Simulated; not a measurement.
# La2O2F2Y4Cu4Mg2, PBE: a self-consistent calculation at fixed positions

Program: an electronic-structure code (development build), plane waves with its own PAW datasets. The cell is a stack of two films. It was generated, and needn't be a real material.

## Input

Lengths are in Å, energies in eV and positions fractional. Keys for the starting density, mixing and convergence are left out.

```yaml
crystal:
  lattice:
    - [3.865789, -0.002745, -0.007278]
    - [0.005175, -7.291012, -0.010995]
    - [-0.021417, 0.017161, 11.36428]
  atoms:
    - { symbol: La, position: [0.543336, 0.795331, 0.172333] }
    - { symbol: La, position: [0.084417, 0.331996, 0.146963] }
    - { symbol: O, position: [0.117341, 0.953179, 0.080182] }
    - { symbol: O, position: [0.578264, 0.141419, 0.229426] }
    - { symbol: F, position: [0.08226, 0.630803, 0.202597] }
    - { symbol: F, position: [0.518714, 0.473047, 0.047755] }
    - { symbol: "Y", position: [0.293403, 0.552014, 0.774755] }
    - { symbol: "Y", position: [0.294724, 0.082141, 0.900057] }
    - { symbol: "Y", position: [0.29223, 0.21115, 0.573506] }
    - { symbol: "Y", position: [0.322359, 0.706791, 0.47874] }
    - { symbol: Cu, position: [0.85476, 0.769401, 0.919816] }
    - { symbol: Cu, position: [0.772095, 0.249548, 0.777395] }
    - { symbol: Cu, position: [0.860458, 0.050732, 0.443764] }
    - { symbol: Cu, position: [0.874005, 0.516495, 0.600362] }
    - { symbol: Mg, position: [0.807214, 0.871831, 0.705032] }
    - { symbol: Mg, position: [0.797234, 0.396698, 0.360766] }
kpoints:
  mp_grid: { grid: [5, 3, 2], shift: [0.5, 0.0, 0.5] }
magnetization:
  spin_polarized: false
scf:
  occupations: { method: fermi_dirac }
  lower_state_search: "off"
hamiltonian:
  pseudopotentials: { kind: paw }
  xc: pbe
basis:
  ecutwfc: 420
```

## Result

- Free energy: -61000.9923 eV per cell, -3812.5620 eV per atom (its zero depends on the PAW datasets)
- Energy extrapolated to zero smearing: -61000.8291 eV per cell
- Valence electrons: 188
- k-points at the start of the run: 15
- Spin: not polarised

Electrons near each atom are the smooth valence density's integral over a sphere (radii in Å: La 1.40, O 0.95, F 0.96, Y 1.40, Cu 1.40, Mg 1.40). The spheres may overlap, only waves up to 11 Å⁻¹ are summed, and the values aren't ionic charges.

| Atom | Electrons |
|---|---|
| La 1 | 8.31 |
| La 2 | 8.30 |
| O 3 | 5.61 |
| O 4 | 5.53 |
| F 5 | 6.80 |
| F 6 | 6.70 |
| Y 7 | 8.95 |
| Y 8 | 8.94 |
| Y 9 | 8.95 |
| Y 10 | 8.89 |
| Cu 11 | 18.38 |
| Cu 12 | 18.58 |
| Cu 13 | 18.40 |
| Cu 14 | 18.70 |
| Mg 15 | 9.03 |
| Mg 16 | 9.04 |

Long-wave Fourier components of the smooth valence density, as its integral over the cell times exp(-iG·r), in electrons:

| h k l | d, Å | Re | Im |
|---|---|---|---|
| 0 0 1 | 11.364 | -6.11 | 18.9 |
| 0 1 0 | 7.291 | -4.39 | -2.85 |
| 0 1 -1 | 6.145 | 2.71 | 19.5 |
| 0 1 1 | 6.128 | 7.19 | 9.53 |
| 0 0 2 | 5.682 | 1.23 | -2.19 |
| 0 1 -2 | 4.488 | 8.10 | -8.18 |
| 0 1 2 | 4.475 | 11.8 | 36.9 |
| 1 0 0 | 3.866 | 28.2 | 37.2 |
| 0 0 3 | 3.788 | -22.9 | -4.18 |
| 1 0 -1 | 3.664 | 5.86 | -20.0 |
| 1 0 1 | 3.656 | -26.5 | -3.99 |
| 0 2 0 | 3.646 | -2.85 | -7.99 |
| 0 2 -1 | 3.474 | -22.9 | 25.8 |
| 0 2 1 | 3.468 | -22.4 | 3.12 |

This state isn't known to be the ground state.
